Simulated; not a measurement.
# CrO2V, B3LYP: a self-consistent calculation at fixed positions

Program: an electronic-structure code (development build), plane waves with its own PAW datasets. The cell is a known structure type with other elements put in, then strained and with its atoms displaced. It was generated, and needn't be a real material.

## Input

Lengths are in Å, energies in eV and positions fractional. Keys for the starting density, mixing and convergence are left out.

```yaml
crystal:
  lattice:
    - [2.834772, -0.050919, -0.000853]
    - [-1.461483, 2.388339, 0.021098]
    - [0.027635, -1.525911, 5.839873]
  atoms:
    - { symbol: Cr, position: [0.500212, 0.987688, 0.493335], spin: -3.0 }
    - { symbol: O, position: [0.08726, 0.220042, 0.335411], spin: 0.0 }
    - { symbol: O, position: [0.920856, 0.811375, 0.679991], spin: 0.0 }
    - { symbol: V, position: [0.997358, 0.979424, 0.992201], spin: 2.0 }
kpoints:
  mp_grid: { grid: [7, 8, 3], shift: [0, 0, 0] }
magnetization:
  spin_polarized: true
scf:
  occupations: { method: fermi_dirac, width: 0.0321 }
hamiltonian:
  pseudopotentials: { kind: paw }
  xc: b3lyp
basis:
  ecutwfc: 420
```

## Result

- Free energy: -7440.3304 eV per cell, -1860.0826 eV per atom (its zero depends on the PAW datasets)
- Energy extrapolated to zero smearing: -7440.3304 eV per cell
- Valence electrons: 39
- k-points at the start of the run: 85
- Spin: collinear
- Total spin moment of the cell: about -1.0 μB

Electrons near each atom are the smooth valence density's integral over a sphere (radii in Å: Cr 1.40, O 0.95, V 1.40). The spheres may overlap, only waves up to 11 Å⁻¹ are summed, and the values aren't ionic charges. The spin moments are the program's own, from other spheres that don't overlap.

| Atom | Electrons | Spin moment, μB |
|---|---|---|
| Cr 1 | 15.17 | -2.17 |
| O 2 | 5.99 | -0.04 |
| O 3 | 5.95 | -0.04 |
| V 4 | 12.68 | 1.21 |

Long-wave Fourier components of the smooth valence density, as its integral over the cell times exp(-iG·r), in electrons:

| h k l | d, Å | Re | Im |
|---|---|---|---|
| 0 0 1 | 5.853 | -6.16 | 0.30 |
| 0 0 2 | 2.926 | 12.5 | 2.06 |
| 1 -1 0 | 2.449 | 4.52 | 0.27 |
| 1 0 0 | 2.372 | 5.42 | -0.05 |
| 1 -1 1 | 2.372 | 16.7 | -0.67 |
| 0 1 -1 | 2.335 | 4.30 | -0.01 |
| 1 0 -1 | 2.302 | 14.4 | -0.53 |
| 0 1 0 | 2.290 | 16.2 | 1.23 |
| 1 -1 -1 | 2.161 | 6.86 | -2.68 |
| 1 0 1 | 2.108 | 7.46 | 1.12 |
| 0 1 -2 | 2.065 | 6.72 | 0.14 |
| 1 -1 2 | 2.012 | -7.04 | 0.04 |
| 0 1 1 | 1.975 | -6.89 | 1.10 |
| 1 0 -2 | 1.969 | -6.38 | -0.31 |

This state isn't known to be the ground state. A hybrid can settle in a wrong state on a partly filled d or f shell, so these values are doubtful.
